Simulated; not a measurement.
# Mn2As2, PBE +U: a self-consistent calculation at fixed positions

Program: an electronic-structure code (development build), plane waves with its own PAW datasets. The cell is a known structure type with other elements put in, at an estimated volume. It was generated, and needn't be a real material.

## Input

Lengths are in Å, energies in eV and positions fractional. Keys for the starting density, mixing and convergence are left out.

```yaml
crystal:
  lattice:
    - [5.16418111, 2.58209056, 2.58209056]
    - [2.58209056, 5.16418111, 2.58209056]
    - [2.58209056, 2.58209056, 5.16418111]
  atoms:
    - { symbol: Mn, position: [0.0, 0.0, 0.0], spin: 4.0 }
    - { symbol: Mn, position: [0.5, 0.5, 0.5], spin: 4.0 }
    - { symbol: As, position: [0.25, 0.25, 0.25] }
    - { symbol: As, position: [0.75, 0.75, 0.75] }
kpoints:
  mp_grid: { grid: [6, 6, 6], shift: [0.0, 0.0, 0.0] }
magnetization:
  spin_polarized: true
scf:
  occupations: { method: fermi_dirac }
hamiltonian:
  pseudopotentials: { kind: paw }
  xc: pbe
  hubbard:
    projectors: all-electron-ortho-atomic
    sites: [{ species: Mn, l: d, u_eff: 4.08 }]
basis:
  ecutwfc: 420
```

## Result

- Free energy: -17507.1449 eV per cell, -4376.7862 eV per atom (its zero depends on the PAW datasets)
- Energy extrapolated to zero smearing: -17507.1290 eV per cell
- Valence electrons: 60
- k-points at the start of the run: 32
- Spin: collinear
- Total spin moment of the cell: about 8.1 μB

Electrons near each atom are the smooth valence density's integral over a sphere (radii in Å: Mn 1.40, As 1.40). The spheres may overlap, only waves up to 11 Å⁻¹ are summed, and the values aren't ionic charges. The spin moments are the program's own, from other spheres that don't overlap.

| Atom | Electrons | Spin moment, μB |
|---|---|---|
| Mn 1 | 14.22 | 4.12 |
| Mn 2 | 14.22 | 4.12 |
| As 3 | 14.28 | -0.24 |
| As 4 | 14.28 | -0.24 |

Long-wave Fourier components of the smooth valence density, as its integral over the cell times exp(-iG·r), in electrons:

| h k l | d, Å | Re | Im |
|---|---|---|---|
| 2 2 2 | 2.982 | 0.46 | 0.00 |
| 0 1 1 | 2.982 | 0.45 | 0.00 |
| 1 0 1 | 2.982 | 0.45 | 0.00 |
| 1 1 0 | 2.982 | 0.45 | 0.00 |
| 1 1 2 | 2.582 | 36.7 | 0.00 |
| 1 2 1 | 2.582 | 36.7 | 0.00 |
| 2 1 1 | 2.582 | 36.7 | 0.00 |
| 3 3 2 | 1.826 | 26.6 | 0.00 |
| 2 3 3 | 1.826 | 26.6 | 0.00 |
| 3 2 3 | 1.826 | 26.6 | 0.00 |
| 0 1 -1 | 1.826 | 26.6 | 0.00 |
| 1 0 -1 | 1.826 | 26.6 | 0.00 |
| 1 -1 0 | 1.826 | 26.6 | 0.00 |
| 3 3 4 | 1.557 | 0.53 | 0.00 |

This state isn't known to be the ground state.
